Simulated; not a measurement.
# CeCo2Si2, a composed functional: a self-consistent calculation at fixed positions

Program: an electronic-structure code (development build), plane waves with its own PAW datasets. The cell is a known structure type with other elements put in, then strained and with its atoms displaced. It was generated, and needn't be a real material.

## Input

Lengths are in Å, energies in eV and positions fractional. Keys for the starting density, mixing and convergence are left out.

```yaml
crystal:
  lattice:
    - [-0.021137, 4.01256, 0.007424]
    - [4.042716, -0.021137, -0.010543]
    - [2.023994, 1.986413, -5.077635]
  atoms:
    - { symbol: Ce, position: [0.980621, 0.041087, 0.999335] }
    - { symbol: Co, position: [0.717927, 0.209526, 0.513902] }
    - { symbol: Co, position: [0.219993, 0.838626, 0.388225] }
    - { symbol: Si, position: [0.381873, 0.382014, 0.249176] }
    - { symbol: Si, position: [0.583576, 0.620398, 0.781861] }
kpoints:
  mp_grid: { grid: [5, 5, 4], shift: [0.0, 0.5, 0.0] }
magnetization:
  spin_polarized: false
scf:
  occupations: { method: fermi_dirac, width: 0.0399 }
  lower_state_search: "off"
hamiltonian:
  pseudopotentials: { kind: paw }
  xc: { exchange: { pbe: 0.22, b88: 0.78 }, correlation: lyp }
basis:
  ecutwfc: 420
```

## Result

- Free energy: -18133.6048 eV per cell, -3626.7210 eV per atom (its zero depends on the PAW datasets)
- Energy extrapolated to zero smearing: -18133.5893 eV per cell
- Valence electrons: 54
- k-points at the start of the run: 51
- Spin: not polarised

Electrons near each atom are the smooth valence density's integral over a sphere (radii in Å: Ce 1.40, Co 1.39, Si 1.40). The spheres may overlap, only waves up to 11 Å⁻¹ are summed, and the values aren't ionic charges.

| Atom | Electrons |
|---|---|
| Ce 1 | 9.47 |
| Co 2 | 16.78 |
| Co 3 | 17.00 |
| Si 4 | 4.05 |
| Si 5 | 3.57 |

Long-wave Fourier components of the smooth valence density, as its integral over the cell times exp(-iG·r), in electrons:

| h k l | d, Å | Re | Im |
|---|---|---|---|
| 0 0 1 | 5.076 | -17.8 | -8.54 |
| 0 1 1 | 3.762 | 3.08 | -1.39 |
| 0 1 0 | 3.749 | 14.4 | -3.28 |
| 1 0 0 | 3.736 | 3.10 | 0.39 |
| 1 0 1 | 3.727 | -5.50 | -4.35 |
| 1 -1 0 | 2.863 | -15.6 | -5.99 |
| 1 1 1 | 2.833 | -17.1 | -9.00 |
| 0 1 2 | 2.602 | -3.78 | -4.99 |
| 1 0 -1 | 2.591 | 13.1 | -0.50 |
| 0 1 -1 | 2.588 | -10.9 | 6.66 |
| 1 0 2 | 2.582 | 15.5 | 12.3 |
| 0 0 2 | 2.538 | 15.1 | 9.59 |
| 1 -1 -1 | 2.500 | 25.9 | 2.08 |
| 1 -1 1 | 2.487 | 15.3 | 10.8 |

This state isn't known to be the ground state.
